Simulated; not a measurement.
# Ir6Se2, r2SCAN: a self-consistent calculation at fixed positions

Program: an electronic-structure code (development build), plane waves with its own PAW datasets. The cell is a known structure type with other elements put in, then strained and with its atoms displaced. It was generated, and needn't be a real material.

## Input

Lengths are in Å, energies in eV and positions fractional. Keys for the starting density, mixing and convergence are left out.

```yaml
crystal:
  lattice:
    - [5.812623, -2.6e-05, -0.000669]
    - [-2.1e-05, 4.839238, -0.001136]
    - [-0.000597, -0.001218, 5.185969]
  atoms:
    - { symbol: Ir, position: [0.252603, 0.015824, 0.826595] }
    - { symbol: Ir, position: [0.740989, 0.009566, 0.813284] }
    - { symbol: Ir, position: [0.745262, 0.511256, 0.166119] }
    - { symbol: Ir, position: [0.247547, 0.507833, 0.166571] }
    - { symbol: Se, position: [0.008677, 0.011395, 0.333604] }
    - { symbol: Se, position: [0.49498, 0.509578, 0.673485] }
    - { symbol: Ir, position: [0.999797, 0.514987, 0.656396] }
    - { symbol: Ir, position: [0.497751, 0.996659, 0.33488] }
kpoints:
  mp_grid: { grid: [3, 4, 4], shift: [0.0, 0.5, 0.0] }
magnetization:
  spin_polarized: false
scf:
  occupations: { method: gaussian, width: 0.0264 }
  lower_state_search: "off"
hamiltonian:
  pseudopotentials: { kind: paw }
  xc: r2scan
basis:
  ecutwfc: 500
```

## Result

- Free energy: -82639.6313 eV per cell, -10329.9539 eV per atom (its zero depends on the PAW datasets)
- Energy extrapolated to zero smearing: -82639.6278 eV per cell
- Valence electrons: 134
- k-points at the start of the run: 24
- Spin: not polarised

Electrons near each atom are the smooth valence density's integral over a sphere (radii in Å: Ir 1.40, Se 1.40). The spheres may overlap, only waves up to 11 Å⁻¹ are summed, and the values aren't ionic charges.

| Atom | Electrons |
|---|---|
| Ir 1 | 15.65 |
| Ir 2 | 15.64 |
| Ir 3 | 15.63 |
| Ir 4 | 15.64 |
| Se 5 | 14.78 |
| Se 6 | 14.81 |
| Ir 7 | 15.63 |
| Ir 8 | 15.65 |

Long-wave Fourier components of the smooth valence density, as its integral over the cell times exp(-iG·r), in electrons:

| h k l | d, Å | Re | Im |
|---|---|---|---|
| 1 0 0 | 5.813 | -1.29 | -1.42 |
| 0 0 1 | 5.186 | -2.09 | 0.98 |
| 0 1 0 | 4.839 | 0.00 | 0.89 |
| 1 0 -1 | 3.870 | -0.65 | 1.38 |
| 1 0 1 | 3.869 | -2.31 | -2.00 |
| 1 -1 0 | 3.719 | 0.57 | 0.26 |
| 1 1 0 | 3.719 | -0.92 | -1.10 |
| 0 1 -1 | 3.539 | -2.50 | -1.13 |
| 0 1 1 | 3.537 | -0.94 | -0.32 |
| 1 1 -1 | 3.023 | 2.03 | 0.06 |
| 1 -1 1 | 3.023 | 0.16 | -0.99 |
| 1 -1 -1 | 3.022 | 0.46 | -0.71 |
| 1 1 1 | 3.022 | -2.73 | -0.58 |
| 2 0 0 | 2.906 | 1.93 | -1.83 |

This state isn't known to be the ground state.
